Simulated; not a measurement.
# Se6Cl2Ag2Bi4Te, PBE: a self-consistent calculation at fixed positions

Program: an electronic-structure code (development build), plane waves with its own PAW datasets. The cell is a crystal's, with a point defect. It was generated, and needn't be a real material.

## Input

Lengths are in Å, energies in eV and positions fractional. Keys for the starting density, mixing and convergence are left out.

```yaml
crystal:
  lattice:
    - [7.98783, 0.032618, 0.115777]
    - [0.016799, 4.184113, 0.076754]
    - [-2.573889, 0.19063, 10.901564]
  atoms:
    - { symbol: Se, position: [0.062285, 0.2434, 0.154588] }
    - { symbol: Se, position: [0.945272, 0.767366, 0.843419] }
    - { symbol: Se, position: [0.204509, 0.266938, 0.674231] }
    - { symbol: Se, position: [0.808348, 0.730617, 0.337414] }
    - { symbol: Cl, position: [0.591276, 0.248905, 0.902746] }
    - { symbol: Cl, position: [0.414616, 0.745465, 0.106894] }
    - { symbol: Ag, position: [0.055557, 0.243116, 0.425708] }
    - { symbol: Ag, position: [0.94126, 0.743219, 0.584693] }
    - { symbol: Se, position: [0.682517, 0.272822, 0.592831] }
    - { symbol: Se, position: [0.315374, 0.771115, 0.419043] }
    - { symbol: Bi, position: [0.538481, 0.247495, 0.340405] }
    - { symbol: Bi, position: [0.461144, 0.745561, 0.647455] }
    - { symbol: Bi, position: [0.187074, 0.254271, 0.931847] }
    - { symbol: Bi, position: [0.810195, 0.756487, 0.06421] }
    - { symbol: Te, position: [0.557805, 0.263199, 0.088395] }
kpoints:
  mp_grid: { grid: [3, 4, 2], shift: [0.5, 0.0, 0.0] }
magnetization:
  spin_polarized: false
scf:
  occupations: { method: fermi_dirac }
  lower_state_search: "off"
hamiltonian:
  pseudopotentials: { kind: paw }
  xc: pbe
basis:
  ecutwfc: 420
```

## Result

- Free energy: -106719.5077 eV per cell, -7114.6338 eV per atom (its zero depends on the PAW datasets)
- Energy extrapolated to zero smearing: -106719.4158 eV per cell
- Valence electrons: 224
- k-points at the start of the run: 14
- Spin: not polarised

Electrons near each atom are the smooth valence density's integral over a sphere (radii in Å: Se 1.40, Cl 1.28, Ag 1.40, Bi 1.40, Te 1.40). The spheres may overlap, only waves up to 11 Å⁻¹ are summed, and the values aren't ionic charges.

| Atom | Electrons |
|---|---|
| Se 1 | 14.90 |
| Se 2 | 14.91 |
| Se 3 | 14.97 |
| Se 4 | 14.94 |
| Cl 5 | 6.45 |
| Cl 6 | 6.43 |
| Ag 7 | 17.91 |
| Ag 8 | 17.92 |
| Se 9 | 14.97 |
| Se 10 | 15.02 |
| Bi 11 | 12.73 |
| Bi 12 | 12.75 |
| Bi 13 | 12.69 |
| Bi 14 | 12.77 |
| Te 15 | 14.60 |

Long-wave Fourier components of the smooth valence density, as its integral over the cell times exp(-iG·r), in electrons:

| h k l | d, Å | Re | Im |
|---|---|---|---|
| 0 0 1 | 10.932 | -23.3 | -5.95 |
| 1 0 0 | 7.800 | 18.6 | 4.63 |
| 1 0 -1 | 7.118 | -13.4 | -3.61 |
| 1 0 1 | 5.786 | 4.66 | 11.7 |
| 0 0 2 | 5.466 | 22.5 | -13.6 |
| 1 0 -2 | 5.014 | -6.73 | -10.5 |
| 0 1 0 | 4.182 | -2.19 | -11.9 |
| 1 0 2 | 4.081 | 11.0 | 13.5 |
| 0 1 1 | 3.954 | -7.07 | -13.0 |
| 2 0 -1 | 3.953 | 3.94 | -3.40 |
| 2 0 0 | 3.900 | 19.9 | -6.94 |
| 0 1 -1 | 3.859 | 10.6 | -9.61 |
| 1 1 0 | 3.711 | -22.3 | 8.20 |
| 1 -1 0 | 3.661 | 26.1 | -14.0 |

This state isn't known to be the ground state.
